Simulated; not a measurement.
# V2F4, PBE +U with spin-orbit coupling: a self-consistent calculation at fixed positions

Program: an electronic-structure code (development build), plane waves with its own PAW datasets. The cell is a known structure type with other elements put in, at an estimated volume. It was generated, and needn't be a real material.

## Input

Lengths are in Å, energies in eV and positions fractional. Keys for the starting density, mixing and convergence are left out.

```yaml
crystal:
  lattice:
    - [4.91062573, 0.0, 0.0]
    - [0.0, 4.91062573, 0.0]
    - [0.0, 0.0, 3.22800806]
  atoms:
    - { symbol: V, position: [0.0, 0.0, 0.0] }
    - { symbol: V, position: [0.5, 0.5, 0.5] }
    - { symbol: F, position: [0.304, 0.304, 0.0] }
    - { symbol: F, position: [0.696, 0.696, 0.0] }
    - { symbol: F, position: [0.804, 0.196, 0.5] }
    - { symbol: F, position: [0.196, 0.804, 0.5] }
kpoints:
  mp_grid: { grid: [4, 4, 6], shift: [0.0, 0.0, 0.5] }
magnetization:
  noncollinear: true
  spin_orbit: true
scf:
  occupations: { method: fermi_dirac, width: 0.0149 }
hamiltonian:
  pseudopotentials: { kind: paw_fr }
  xc: pbe
  hubbard:
    projectors: all-electron-ortho-atomic
    sites: [{ species: V, l: d, u_eff: 3.65 }]
basis:
  ecutwfc: 420
```

## Result

- Free energy: -9054.5636 eV per cell, -1509.0939 eV per atom (its zero depends on the PAW datasets)
- Energy extrapolated to zero smearing: -9054.5595 eV per cell
- Valence electrons: 54
- k-points at the start of the run: 48 (the crystal's symmetry wasn't imposed)
- Spin: spinor wavefunctions, with every site's spin moment under 0.01 μB

Electrons near each atom are the smooth valence density's integral over a sphere (radii in Å: V 1.40, F 0.96). The spheres may overlap, only waves up to 11 Å⁻¹ are summed, and the values aren't ionic charges.

| Atom | Electrons |
|---|---|
| V 1 | 12.09 |
| V 2 | 12.09 |
| F 3 | 6.74 |
| F 4 | 6.74 |
| F 5 | 6.74 |
| F 6 | 6.74 |

Eigenvalues of the Hubbard occupation matrices (spin and orbital together):

- V 1 3d: 0.04 0.04 0.10 0.10 0.10 0.10 0.51 0.51 0.99 0.99
- V 2 3d: 0.04 0.04 0.10 0.10 0.10 0.10 0.51 0.51 0.99 0.99

Long-wave Fourier components of the smooth valence density, as its integral over the cell times exp(-iG·r), in electrons:

| h k l | d, Å | Re | Im |
|---|---|---|---|
| 1 1 0 | 3.472 | 20.7 | 0.00 |
| 1 -1 0 | 3.472 | 20.7 | 0.00 |
| 0 1 1 | 2.697 | 8.59 | 0.00 |
| 0 1 -1 | 2.697 | 8.59 | 0.00 |
| 1 0 1 | 2.697 | 8.59 | 0.00 |
| 1 0 -1 | 2.697 | 8.59 | 0.00 |
| 0 2 0 | 2.455 | -0.66 | 0.00 |
| 2 0 0 | 2.455 | -0.66 | 0.00 |
| 1 1 1 | 2.364 | -16.6 | 0.00 |
| 1 1 -1 | 2.364 | -16.6 | 0.00 |
| 1 -1 1 | 2.364 | 16.6 | 0.00 |
| 1 -1 -1 | 2.364 | 16.6 | 0.00 |
| 1 2 0 | 2.196 | 10.4 | 0.00 |
| 1 -2 0 | 2.196 | -10.4 | 0.00 |

A later search on this cell and these settings reached a state 957 meV per atom lower, so the state above isn't the ground state.
